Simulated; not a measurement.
# Ce2Pd2B4, r2SCAN: a self-consistent calculation at fixed positions

Program: an electronic-structure code (development build), plane waves with its own PAW datasets. The cell is a known structure type with other elements put in, then strained and with its atoms displaced. It was generated, and needn't be a real material.

## Input

Lengths are in Å, energies in eV and positions fractional. Keys for the starting density, mixing and convergence are left out.

```yaml
crystal:
  lattice:
    - [3.958119, -0.052037, -0.028284]
    - [2.080499, -7.753744, 0.008234]
    - [0.027954, 0.011344, -3.868315]
  atoms:
    - { symbol: Ce, position: [0.12778, 0.789038, 0.836522] }
    - { symbol: Ce, position: [0.884716, 0.232265, 0.28263] }
    - { symbol: Pd, position: [0.350906, 0.364955, 0.758866] }
    - { symbol: Pd, position: [0.685686, 0.637189, 0.210063] }
    - { symbol: B, position: [0.714907, 0.50138, 0.749897] }
    - { symbol: B, position: [0.253946, 0.489244, 0.205779] }
    - { symbol: B, position: [0.478559, 0.079026, 0.764751] }
    - { symbol: B, position: [0.50385, 0.93353, 0.256208] }
kpoints:
  mp_grid: { grid: [5, 3, 5], shift: [0.0, 0.0, 0.0] }
magnetization:
  spin_polarized: false
scf:
  occupations: { method: fermi_dirac }
  lower_state_search: standard
hamiltonian:
  pseudopotentials: { kind: paw }
  xc: r2scan
basis:
  ecutwfc: 500
```

## Result

- Free energy: -27776.6470 eV per cell, -3472.0809 eV per atom (its zero depends on the PAW datasets)
- Energy extrapolated to zero smearing: -27776.5162 eV per cell
- Valence electrons: 72
- k-points at the start of the run: 38
- Spin: not polarised

Electrons near each atom are the smooth valence density's integral over a sphere (radii in Å: Ce 1.40, Pd 1.40, B 1.15). The spheres may overlap, only waves up to 11 Å⁻¹ are summed, and the values aren't ionic charges.

| Atom | Electrons |
|---|---|
| Ce 1 | 9.40 |
| Ce 2 | 9.38 |
| Pd 3 | 17.97 |
| Pd 4 | 17.83 |
| B 5 | 2.88 |
| B 6 | 2.88 |
| B 7 | 2.49 |
| B 8 | 2.49 |

Long-wave Fourier components of the smooth valence density, as its integral over the cell times exp(-iG·r), in electrons:

| h k l | d, Å | Re | Im |
|---|---|---|---|
| 0 1 0 | 7.726 | -18.9 | -0.45 |
| 0 0 1 | 3.868 | 6.86 | -0.36 |
| 0 2 0 | 3.863 | -9.88 | 1.74 |
| 1 1 0 | 3.858 | -1.70 | -0.08 |
| 1 0 0 | 3.809 | -8.35 | 0.95 |
| 0 1 -1 | 3.467 | -12.7 | 5.75 |
| 0 1 1 | 3.450 | 7.97 | 5.83 |
| 1 2 0 | 3.178 | 16.0 | -2.16 |
| 1 -1 0 | 3.099 | 16.0 | -2.89 |
| 1 1 1 | 2.749 | -22.9 | 2.79 |
| 0 2 -1 | 2.742 | 20.0 | -1.97 |
| 1 0 1 | 2.735 | 20.1 | -3.33 |
| 0 2 1 | 2.725 | -22.3 | -0.20 |
| 1 1 -1 | 2.714 | 22.0 | -2.61 |

This state isn't known to be the ground state.
